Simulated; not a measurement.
# P4Sc4Ge, PBEsol: a self-consistent calculation at fixed positions

Program: an electronic-structure code (development build), plane waves with its own PAW datasets. The cell is a crystal's, with a point defect. It was generated, and needn't be a real material.

## Input

Lengths are in Å, energies in eV and positions fractional. Keys for the starting density, mixing and convergence are left out.

```yaml
crystal:
  lattice:
    - [-2.814102, 2.934075, 5.382619]
    - [2.940656, -2.931482, 5.4446]
    - [2.799543, 2.854942, 0.032287]
  atoms:
    - { symbol: P, position: [0.235776, 0.233895, 0.068874] }
    - { symbol: P, position: [0.248159, 0.802006, 0.552095] }
    - { symbol: P, position: [0.746224, 0.294947, 0.51714] }
    - { symbol: P, position: [0.773811, 0.728665, 0.965798] }
    - { symbol: Sc, position: [0.00727, 0.011229, 0.927295] }
    - { symbol: Sc, position: [0.997225, 0.509989, 0.505585] }
    - { symbol: Sc, position: [0.543359, 0.986802, 0.481115] }
    - { symbol: Sc, position: [0.494151, 0.504755, 0.996251] }
    - { symbol: Ge, position: [0.374904, 0.869407, 0.983101] }
kpoints:
  mp_grid: { grid: [3, 3, 5], shift: [0.0, 0.0, 0.0] }
magnetization:
  spin_polarized: false
scf:
  occupations: { method: tetrahedron }
  lower_state_search: "off"
hamiltonian:
  pseudopotentials: { kind: paw }
  xc: pbesol
basis:
  ecutwfc: 420
```

## Result

- Free energy: -15664.9343 eV per cell, -1740.5483 eV per atom (its zero depends on the PAW datasets)
- Valence electrons: 78
- k-points at the start of the run: 23
- Spin: not polarised

Electrons near each atom are the smooth valence density's integral over a sphere (radii in Å: P 1.39, Sc 1.40, Ge 1.40). The spheres may overlap, only waves up to 11 Å⁻¹ are summed, and the values aren't ionic charges.

| Atom | Electrons |
|---|---|
| P 1 | 4.53 |
| P 2 | 5.06 |
| P 3 | 4.50 |
| P 4 | 4.57 |
| Sc 5 | 9.79 |
| Sc 6 | 9.51 |
| Sc 7 | 9.69 |
| Sc 8 | 9.58 |
| Ge 9 | 13.95 |

Long-wave Fourier components of the smooth valence density, as its integral over the cell times exp(-iG·r), in electrons:

| h k l | d, Å | Re | Im |
|---|---|---|---|
| 0 1 0 | 6.595 | 8.71 | 10.2 |
| 1 0 0 | 6.495 | -7.72 | -6.99 |
| 1 1 0 | 5.413 | 0.33 | -13.9 |
| 1 -1 0 | 4.107 | -10.6 | 0.39 |
| 0 0 1 | 3.997 | 10.2 | 4.91 |
| 1 0 1 | 3.444 | -7.51 | -6.68 |
| 0 1 -1 | 3.427 | 8.75 | 4.04 |
| 0 1 1 | 3.410 | 3.67 | 9.29 |
| 1 0 -1 | 3.366 | -7.88 | -13.0 |
| 1 2 0 | 3.323 | 7.44 | -8.06 |
| 0 2 0 | 3.297 | 18.4 | 10.6 |
| 2 1 0 | 3.285 | -9.37 | 2.63 |
| 2 0 0 | 3.247 | 17.4 | 6.84 |
| 1 1 1 | 3.241 | 20.1 | -6.33 |

This state isn't known to be the ground state.
